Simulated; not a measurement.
# Ho2Ag2Sn2, r2SCAN: a self-consistent calculation at fixed positions

Program: an electronic-structure code (development build), plane waves with its own PAW datasets. The cell matches entry 7209338 of the Crystallography Open Database, at 1.025 times its volume per atom.

## Input

Lengths are in Å, energies in eV and positions fractional. Keys for the starting density, mixing and convergence are left out.

```yaml
crystal:
  lattice:
    - [4.71125824, 0.0, 0.0]
    - [-2.35562912, 4.08006862, 0.0]
    - [0.0, 0.0, 7.37848384]
  atoms:
    - { symbol: Ho, position: [0.0, 0.0, 0.0] }
    - { symbol: Ho, position: [0.0, 0.0, 0.5] }
    - { symbol: Ag, position: [0.3333, 0.6667, 0.6907] }
    - { symbol: Ag, position: [0.6666, 0.3333, 0.1907] }
    - { symbol: Sn, position: [0.3333, 0.6667, 0.2802] }
    - { symbol: Sn, position: [0.6666, 0.3333, 0.7802] }
kpoints:
  mp_grid: { grid: [5, 5, 3], shift: [0.0, 0.0, 0.0] }
magnetization:
  spin_polarized: true
scf:
  occupations: { method: fermi_dirac }
hamiltonian:
  pseudopotentials: { kind: paw }
  xc: r2scan
basis:
  ecutwfc: 500
```

## Result

- Free energy: -49953.0459 eV per cell, -8325.5077 eV per atom (its zero depends on the PAW datasets)
- Energy extrapolated to zero smearing: -49952.9672 eV per cell
- Valence electrons: 108
- k-points at the start of the run: 24
- Spin: collinear
- Total spin moment of the cell: about 7.7 μB

Electrons near each atom are the smooth valence density's integral over a sphere (radii in Å: Ho 1.40, Ag 1.40, Sn 1.40). The spheres may overlap, only waves up to 11 Å⁻¹ are summed, and the values aren't ionic charges. The spin moments are the program's own, from other spheres that don't overlap.

| Atom | Electrons | Spin moment, μB |
|---|---|---|
| Ho 1 | 18.77 | 3.78 |
| Ho 2 | 18.77 | 3.78 |
| Ag 3 | 18.20 | 0.00 |
| Ag 4 | 18.20 | 0.00 |
| Sn 5 | 12.41 | -0.01 |
| Sn 6 | 12.41 | -0.01 |

Long-wave Fourier components of the smooth valence density, as its integral over the cell times exp(-iG·r), in electrons:

| h k l | d, Å | Re | Im |
|---|---|---|---|
| 1 0 0 | 4.080 | 6.63 | -0.01 |
| 1 -1 0 | 4.080 | 6.63 | -0.01 |
| 0 1 0 | 4.080 | 6.64 | 0.00 |
| 0 0 2 | 3.689 | -8.54 | -12.4 |
| 1 0 1 | 3.571 | 6.80 | 12.0 |
| 1 0 -1 | 3.571 | -6.81 | 12.0 |
| 1 -1 1 | 3.571 | -6.80 | -12.0 |
| 1 -1 -1 | 3.571 | 6.81 | -12.0 |
| 0 1 1 | 3.571 | -6.81 | -12.0 |
| 0 1 -1 | 3.571 | 6.81 | -12.0 |
| 1 0 2 | 2.736 | 40.7 | 5.16 |
| 1 0 -2 | 2.736 | 40.7 | -5.16 |
| 1 -1 2 | 2.736 | 40.7 | 5.16 |
| 1 -1 -2 | 2.736 | 40.7 | -5.16 |

This state isn't known to be the ground state. An open f shell has many self-consistent states, and a run often ends in a higher one.
